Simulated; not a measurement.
# H2Y2C, a composed functional: a self-consistent calculation at fixed positions

Program: an electronic-structure code (development build), plane waves with its own PAW datasets. The cell matches entry 1531885 of the Crystallography Open Database, at 0.987 times its volume per atom.

## Input

Lengths are in Å, energies in eV and positions fractional. Keys for the starting density, mixing and convergence are left out.

```yaml
crystal:
  lattice:
    - [1.819969, 3.152276, 0.0]
    - [-1.819969, 3.152276, 0.0]
    - [0.0, 0.0, 5.971604]
  atoms:
    - { symbol: H, position: [0.3333, 0.3334, 0.607] }
    - { symbol: H, position: [0.6667, 0.6666, 0.393] }
    - { symbol: "Y", position: [0.3333, 0.3334, 0.2265] }
    - { symbol: "Y", position: [0.6667, 0.6666, 0.7735] }
    - { symbol: C, position: [0.0, 0.0, 0.0] }
kpoints:
  mp_grid: { grid: [4, 4, 2], shift: [0, 0, 0] }
magnetization:
  spin_polarized: false
scf:
  occupations: { method: fermi_dirac }
hamiltonian:
  pseudopotentials: { kind: paw }
  xc:
    exchange: pbe
    correlation: pbe
    exx: { coeff: 0.264, omega: 0.124 }
basis:
  ecutwfc: 420
```

## Result

The hybrid ran on the mesh above. Its free energy and density were then corrected to a 6×6×3 mesh, by adding the change that a PBE run showed between the two meshes.

- Free energy: -7988.4067 eV per cell, -1597.6813 eV per atom (its zero depends on the PAW datasets)
- Valence electrons: 28
- k-points at the start of the run: 14
- Spin: not polarised

Electrons near each atom are the smooth valence density's integral over a sphere (radii in Å: H 0.66, Y 1.40, C 1.06). The spheres may overlap, only waves up to 11 Å⁻¹ are summed, and the values aren't ionic charges.

| Atom | Electrons |
|---|---|
| H 1 | 0.69 |
| H 2 | 0.69 |
| Y 3 | 8.93 |
| Y 4 | 8.93 |
| C 5 | 3.71 |

Long-wave Fourier components of the smooth valence density, as its integral over the cell times exp(-iG·r), in electrons:

| h k l | d, Å | Re | Im |
|---|---|---|---|
| 0 0 1 | 5.972 | 4.91 | 0.00 |
| 0 1 0 | 3.152 | -3.75 | 0.00 |
| 1 0 0 | 3.152 | -3.74 | 0.00 |
| 1 1 0 | 3.152 | -3.74 | 0.00 |
| 0 0 2 | 2.986 | -7.16 | 0.00 |
| 0 1 1 | 2.788 | -5.27 | 0.00 |
| 0 1 -1 | 2.788 | 9.67 | 0.00 |
| 1 0 1 | 2.788 | -5.27 | 0.00 |
| 1 0 -1 | 2.788 | 9.67 | 0.00 |
| 1 1 1 | 2.788 | 9.67 | 0.00 |
| 1 1 -1 | 2.788 | -5.27 | 0.00 |
| 0 1 2 | 2.168 | 1.85 | 0.00 |
| 0 1 -2 | 2.168 | 7.01 | 0.00 |
| 1 0 2 | 2.168 | 1.85 | 0.00 |

This state isn't known to be the ground state.
